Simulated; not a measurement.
# Pd4Sb4Se4, a composed functional: a self-consistent calculation at fixed positions

Program: an electronic-structure code (development build), plane waves with its own PAW datasets. The cell is strained, with displaced atoms. It was generated, and needn't be a real material.

## Input

Lengths are in Å, energies in eV and positions fractional. Keys for the starting density, mixing and convergence are left out.

```yaml
crystal:
  lattice:
    - [6.264174, -0.009129, -0.001655]
    - [-0.009129, 6.260859, -0.008813]
    - [-0.001655, -0.008813, 6.278943]
  atoms:
    - { symbol: Pd, position: [0.296547, 0.727936, 0.229536] }
    - { symbol: Pd, position: [0.273258, 0.25427, 0.745013] }
    - { symbol: Pd, position: [0.743978, 0.73896, 0.747597] }
    - { symbol: Pd, position: [0.722738, 0.243456, 0.229893] }
    - { symbol: Sb, position: [0.116259, 0.105813, 0.143786] }
    - { symbol: Sb, position: [0.396141, 0.873313, 0.663346] }
    - { symbol: Sb, position: [0.601531, 0.384103, 0.890799] }
    - { symbol: Sb, position: [0.854916, 0.649679, 0.328416] }
    - { symbol: Se, position: [0.624472, 0.921737, 0.149839] }
    - { symbol: Se, position: [0.922413, 0.172489, 0.616818] }
    - { symbol: Se, position: [0.1129, 0.610834, 0.886218] }
    - { symbol: Se, position: [0.387191, 0.400385, 0.331359] }
kpoints:
  mp_grid: { grid: [3, 3, 3], shift: [0.5, 0.0, 0.0] }
magnetization:
  spin_polarized: false
scf:
  occupations: { method: fermi_dirac }
  lower_state_search: "off"
hamiltonian:
  pseudopotentials: { kind: paw }
  xc: { exchange: { rpw86: 0.35, b88: 0.65 }, correlation: pbe }
basis:
  ecutwfc: 420
```

## Result

- Free energy: -76014.9592 eV per cell, -6334.5799 eV per atom (its zero depends on the PAW datasets)
- Energy extrapolated to zero smearing: -76014.8696 eV per cell
- Valence electrons: 196
- k-points at the start of the run: 14
- Spin: not polarised

Electrons near each atom are the smooth valence density's integral over a sphere (radii in Å: Pd 1.40, Sb 1.40, Se 1.40). The spheres may overlap, only waves up to 11 Å⁻¹ are summed, and the values aren't ionic charges.

| Atom | Electrons |
|---|---|
| Pd 1 | 17.65 |
| Pd 2 | 17.62 |
| Pd 3 | 17.47 |
| Pd 4 | 17.87 |
| Sb 5 | 13.06 |
| Sb 6 | 13.16 |
| Sb 7 | 13.31 |
| Sb 8 | 13.11 |
| Se 9 | 15.50 |
| Se 10 | 15.00 |
| Se 11 | 15.04 |
| Se 12 | 15.32 |

Long-wave Fourier components of the smooth valence density, as its integral over the cell times exp(-iG·r), in electrons:

| h k l | d, Å | Re | Im |
|---|---|---|---|
| 0 0 1 | 6.279 | 10.1 | -7.05 |
| 1 0 0 | 6.264 | -10.9 | 0.20 |
| 0 1 0 | 6.261 | -4.46 | -2.21 |
| 0 1 -1 | 4.440 | -3.20 | 6.12 |
| 1 0 -1 | 4.436 | -8.21 | -9.50 |
| 1 -1 0 | 4.435 | 3.02 | 7.81 |
| 1 0 1 | 4.434 | 2.32 | 6.89 |
| 0 1 1 | 4.427 | -1.39 | 1.62 |
| 1 1 0 | 4.422 | -0.43 | 2.76 |
| 1 -1 1 | 3.625 | -5.45 | 11.9 |
| 1 -1 -1 | 3.620 | -12.9 | -24.3 |
| 1 1 -1 | 3.619 | -9.03 | 36.7 |
| 1 1 1 | 3.611 | 11.2 | -16.8 |
| 0 0 2 | 3.139 | -63.5 | -8.84 |

This state isn't known to be the ground state.
